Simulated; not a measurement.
# LaNiGa3, a composed functional: a self-consistent calculation at fixed positions

Program: an electronic-structure code (development build), plane waves with its own PAW datasets. The cell is a known structure type with other elements put in, then strained and with its atoms displaced. It was generated, and needn't be a real material.

## Input

Lengths are in Å, energies in eV and positions fractional. Keys for the starting density, mixing and convergence are left out.

```yaml
crystal:
  lattice:
    - [0.006778, 4.293129, -0.006263]
    - [4.294022, 0.006778, 0.004246]
    - [2.145222, 2.157591, -5.22886]
  atoms:
    - { symbol: La, position: [0.17893, 0.170176, 0.689943] }
    - { symbol: Ni, position: [0.498792, 0.519316, 0.958505] }
    - { symbol: Ga, position: [0.831878, 0.36174, 0.254733] }
    - { symbol: Ga, position: [0.355971, 0.872336, 0.254199] }
    - { symbol: Ga, position: [0.772061, 0.765476, 0.507645] }
kpoints:
  mp_grid: { grid: [5, 5, 4], shift: [0.0, 0.5, 0.0] }
magnetization:
  spin_polarized: false
scf:
  occupations: { method: gaussian, width: 0.0146 }
  lower_state_search: "off"
hamiltonian:
  pseudopotentials: { kind: paw }
  xc: { exchange: { b88: 0.88, rpw86: 0.12 }, correlation: pbe }
basis:
  ecutwfc: 420
```

## Result

- Free energy: -23516.2331 eV per cell, -4703.2466 eV per atom (its zero depends on the PAW datasets)
- Energy extrapolated to zero smearing: -23516.2330 eV per cell
- Valence electrons: 68
- k-points at the start of the run: 51
- Spin: not polarised

Electrons near each atom are the smooth valence density's integral over a sphere (radii in Å: La 1.40, Ni 1.38, Ga 1.40). The spheres may overlap, only waves up to 11 Å⁻¹ are summed, and the values aren't ionic charges.

| Atom | Electrons |
|---|---|
| La 1 | 8.26 |
| Ni 2 | 17.54 |
| Ga 3 | 12.14 |
| Ga 4 | 12.15 |
| Ga 5 | 12.40 |

Long-wave Fourier components of the smooth valence density, as its integral over the cell times exp(-iG·r), in electrons:

| h k l | d, Å | Re | Im |
|---|---|---|---|
| 0 0 1 | 5.228 | 1.01 | -10.8 |
| 1 0 1 | 3.975 | -11.8 | -8.67 |
| 0 1 0 | 3.975 | -10.8 | 6.53 |
| 0 1 1 | 3.969 | -13.3 | -8.32 |
| 1 0 0 | 3.967 | -12.6 | 5.71 |
| 1 1 1 | 3.041 | 8.45 | -5.51 |
| 1 -1 0 | 3.031 | 8.61 | -1.51 |
| 1 0 2 | 2.710 | -11.2 | 2.25 |
| 0 1 -1 | 2.709 | -15.3 | -3.69 |
| 0 1 2 | 2.703 | -13.7 | 4.74 |
| 1 0 -1 | 2.702 | -17.2 | -6.61 |
| 1 1 2 | 2.629 | 0.10 | 27.3 |
| 1 1 0 | 2.628 | 6.70 | -18.1 |
| 1 -1 1 | 2.626 | 0.39 | 25.1 |

This state isn't known to be the ground state.
